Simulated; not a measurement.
# K2Br2F8, PBE: a self-consistent calculation at fixed positions

Program: an electronic-structure code (development build), plane waves with its own PAW datasets. The cell is a slab in vacuum. It was generated, and needn't be a real material.

## Input

Lengths are in Å, energies in eV and positions fractional. Keys for the starting density, mixing and convergence are left out.

```yaml
crystal:
  lattice:
    - [7.286407, 0.0, 0.0]
    - [-2.962644, 5.660596, 0.0]
    - [0.0, 0.0, 21.44409076]
  atoms:
    - { symbol: K, position: [0.136861, 0.101175, 0.46681627] }
    - { symbol: K, position: [0.343848, 0.685226, 0.59980065] }
    - { symbol: Br, position: [0.770853, 0.423159, 0.52516929] }
    - { symbol: Br, position: [0.540781, 0.767967, 0.40962707] }
    - { symbol: F, position: [0.986277, 0.675284, 0.5522695] }
    - { symbol: F, position: [0.036067, 0.198255, 0.59267151] }
    - { symbol: F, position: [0.854452, 0.268779, 0.47774832] }
    - { symbol: F, position: [0.776418, 0.733199, 0.42694146] }
    - { symbol: F, position: [0.66192, 0.223808, 0.60362041] }
    - { symbol: F, position: [0.323593, 0.489532, 0.3963796] }
    - { symbol: F, position: [0.546518, 0.486244, 0.53030744] }
    - { symbol: F, position: [0.400799, 0.87939, 0.47537322] }
kpoints:
  mp_grid: { grid: [3, 3, 1], shift: [0.0, 0.0, 0.0] }
magnetization:
  spin_polarized: false
scf:
  occupations: { method: gaussian, width: 0.0218 }
  lower_state_search: "off"
hamiltonian:
  pseudopotentials: { kind: paw }
  xc: pbe
efield:
  axis: 3
  dipole_correction: true
  amplitude: -0.12
basis:
  ecutwfc: 420
```

## Result

- Free energy: -15098.1134 eV per cell, -1258.1761 eV per atom (its zero depends on the PAW datasets)
- Energy extrapolated to zero smearing: -15098.1096 eV per cell
- Valence electrons: 88
- k-points at the start of the run: 5
- Spin: not polarised

Electrons near each atom are the smooth valence density's integral over a sphere (radii in Å: K 1.40, Br 1.40, F 0.96). The spheres may overlap, only waves up to 11 Å⁻¹ are summed, and the values aren't ionic charges.

| Atom | Electrons |
|---|---|
| K 1 | 7.80 |
| K 2 | 7.78 |
| Br 3 | 7.29 |
| Br 4 | 6.58 |
| F 5 | 6.70 |
| F 6 | 6.59 |
| F 7 | 6.75 |
| F 8 | 6.66 |
| F 9 | 6.59 |
| F 10 | 6.69 |
| F 11 | 6.68 |
| F 12 | 6.64 |

Long-wave Fourier components of the smooth valence density, as its integral over the cell times exp(-iG·r), in electrons:

| h k l | d, Å | Re | Im |
|---|---|---|---|
| 0 0 1 | 21.444 | -78.8 | 3.15 |
| 0 0 2 | 10.722 | 54.7 | -4.65 |
| 0 0 3 | 7.148 | -24.8 | 3.57 |
| 1 0 0 | 6.456 | -3.71 | 3.49 |
| 1 0 1 | 6.182 | 0.92 | -0.35 |
| 1 0 -1 | 6.182 | 3.66 | -7.57 |
| 1 -1 0 | 5.790 | -0.38 | 8.46 |
| 0 1 0 | 5.661 | -10.2 | 1.45 |
| 1 -1 1 | 5.590 | 3.84 | -14.4 |
| 1 -1 -1 | 5.590 | -3.07 | 3.49 |
| 1 0 2 | 5.531 | 3.29 | -0.82 |
| 1 0 -2 | 5.531 | -1.08 | 10.9 |
| 0 1 1 | 5.473 | 15.4 | -1.52 |
| 0 1 -1 | 5.473 | 2.07 | -0.62 |

This state isn't known to be the ground state.
